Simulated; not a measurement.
# Pd5ZnSe, PBE with spin-orbit coupling: a self-consistent calculation at fixed positions

Program: an electronic-structure code (development build), plane waves with its own PAW datasets. The cell is strained, with displaced atoms. It was generated, and needn't be a real material.

## Input

Lengths are in Å, energies in eV and positions fractional. Keys for the starting density, mixing and convergence are left out.

```yaml
crystal:
  lattice:
    - [3.991263, 0.058546, 0.06314]
    - [0.058546, 3.997383, -0.004574]
    - [0.110896, -0.008033, 7.17301]
  atoms:
    - { symbol: Pd, position: [0.491147, 0.055774, 0.716828], spin: 1, spin_axis: [0.01546, -0.00112, 0.99988] }
    - { symbol: Pd, position: [0.004383, 0.54556, 0.724963], spin: 1, spin_axis: [0.01546, -0.00112, 0.99988] }
    - { symbol: Pd, position: [0.487999, 0.008829, 0.294474], spin: 1, spin_axis: [0.01546, -0.00112, 0.99988] }
    - { symbol: Pd, position: [0.996814, 0.455217, 0.287176], spin: 1, spin_axis: [0.01546, -0.00112, 0.99988] }
    - { symbol: Pd, position: [0.947222, 0.93301, 0.977857], spin: 1, spin_axis: [0.01546, -0.00112, 0.99988] }
    - { symbol: Zn, position: [0.540236, 0.499745, 0.00384] }
    - { symbol: Se, position: [0.994635, 0.016925, 0.482134] }
kpoints:
  mp_grid: { grid: [5, 5, 3], shift: [0.5, 0.0, 0.0] }
magnetization:
  noncollinear: true
  spin_orbit: true
scf:
  occupations: { method: fermi_dirac }
hamiltonian:
  pseudopotentials: { kind: paw_fr }
  xc: pbe
basis:
  ecutwfc: 420
```

## Result

- Free energy: -43663.6507 eV per cell, -6237.6644 eV per atom (its zero depends on the PAW datasets)
- Energy extrapolated to zero smearing: -43663.6101 eV per cell
- Valence electrons: 118
- k-points at the start of the run: 75
- Spin: spinor wavefunctions, with every site's spin moment under 0.01 μB

Electrons near each atom are the smooth valence density's integral over a sphere (radii in Å: Pd 1.40, Zn 1.40, Se 1.40). The spheres may overlap, only waves up to 11 Å⁻¹ are summed, and the values aren't ionic charges.

| Atom | Electrons |
|---|---|
| Pd 1 | 17.31 |
| Pd 2 | 17.39 |
| Pd 3 | 17.42 |
| Pd 4 | 17.45 |
| Pd 5 | 17.37 |
| Zn 6 | 11.27 |
| Se 7 | 15.54 |

Long-wave Fourier components of the smooth valence density, as its integral over the cell times exp(-iG·r), in electrons:

| h k l | d, Å | Re | Im |
|---|---|---|---|
| 0 0 1 | 7.170 | -1.49 | 0.93 |
| 0 1 0 | 3.996 | 15.8 | -1.14 |
| 1 0 0 | 3.989 | 16.4 | 5.46 |
| 0 0 2 | 3.585 | -13.9 | 9.37 |
| 1 0 1 | 3.533 | -7.27 | 7.08 |
| 0 1 -1 | 3.495 | -5.87 | 8.02 |
| 0 1 1 | 3.486 | -14.6 | 7.71 |
| 1 0 -1 | 3.440 | -6.96 | 5.90 |
| 1 1 0 | 2.865 | -16.7 | 8.00 |
| 1 -1 0 | 2.782 | -13.1 | -7.28 |
| 1 0 2 | 2.709 | 10.0 | 12.6 |
| 1 1 1 | 2.680 | 3.54 | 5.46 |
| 0 1 -2 | 2.672 | 11.6 | 1.36 |
| 0 1 2 | 2.665 | 11.9 | 12.1 |

This state isn't known to be the ground state.
